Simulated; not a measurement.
# S4Ba2Ru2, a composed functional: a self-consistent calculation at fixed positions

Program: an electronic-structure code (development build), plane waves with its own PAW datasets. The cell is a known structure type with other elements put in, at an estimated volume. It was generated, and needn't be a real material.

## Input

Lengths are in Å, energies in eV and positions fractional. Keys for the starting density, mixing and convergence are left out.

```yaml
crystal:
  lattice:
    - [4.536481, 0.0, 0.0]
    - [0.0, 4.536481, 0.0]
    - [0.0, 0.0, 9.106756]
  atoms:
    - { symbol: S, position: [0.75, 0.25, 0.5] }
    - { symbol: S, position: [0.25, 0.75, 0.5] }
    - { symbol: S, position: [0.25, 0.25, 0.1528] }
    - { symbol: S, position: [0.75, 0.75, 0.8472] }
    - { symbol: Ba, position: [0.25, 0.25, 0.8048] }
    - { symbol: Ba, position: [0.75, 0.75, 0.1952] }
    - { symbol: Ru, position: [0.25, 0.25, 0.4135] }
    - { symbol: Ru, position: [0.75, 0.75, 0.5865] }
kpoints:
  mp_grid: { grid: [4, 4, 2], shift: [0.0, 0.0, 0.5] }
magnetization:
  spin_polarized: false
scf:
  occupations: { method: fermi_dirac }
  lower_state_search: "off"
hamiltonian:
  pseudopotentials: { kind: paw }
  xc: { exchange: { b88: 0.9, rpw86: 0.1 }, correlation: lda }
basis:
  ecutwfc: 420
```

## Result

- Free energy: -27676.7933 eV per cell, -3459.5992 eV per atom (its zero depends on the PAW datasets)
- Energy extrapolated to zero smearing: -27676.7024 eV per cell
- Valence electrons: 76
- k-points at the start of the run: 6
- Spin: not polarised

Electrons near each atom are the smooth valence density's integral over a sphere (radii in Å: S 1.32, Ba 1.40, Ru 1.40). The spheres may overlap, only waves up to 11 Å⁻¹ are summed, and the values aren't ionic charges.

| Atom | Electrons |
|---|---|
| S 1 | 5.62 |
| S 2 | 5.62 |
| S 3 | 5.44 |
| S 4 | 5.44 |
| Ba 5 | 7.38 |
| Ba 6 | 7.38 |
| Ru 7 | 15.31 |
| Ru 8 | 15.31 |

Long-wave Fourier components of the smooth valence density, as its integral over the cell times exp(-iG·r), in electrons:

| h k l | d, Å | Re | Im |
|---|---|---|---|
| 0 0 1 | 9.107 | -24.5 | 0.00 |
| 0 0 2 | 4.553 | 8.11 | 0.00 |
| 0 1 1 | 4.061 | -8.98 | 0.00 |
| 0 1 -1 | 4.061 | 8.98 | 0.00 |
| 1 0 1 | 4.061 | -8.98 | 0.00 |
| 1 0 -1 | 4.061 | 8.98 | 0.00 |
| 0 1 2 | 3.214 | 17.4 | 0.00 |
| 0 1 -2 | 3.214 | -17.4 | 0.00 |
| 1 0 2 | 3.214 | 17.4 | 0.00 |
| 1 0 -2 | 3.214 | -17.4 | 0.00 |
| 1 1 0 | 3.208 | -28.4 | 0.00 |
| 1 -1 0 | 3.208 | 28.4 | 0.00 |
| 0 0 3 | 3.036 | -15.6 | 0.00 |
| 1 1 1 | 3.026 | 5.85 | 0.00 |

This state isn't known to be the ground state.
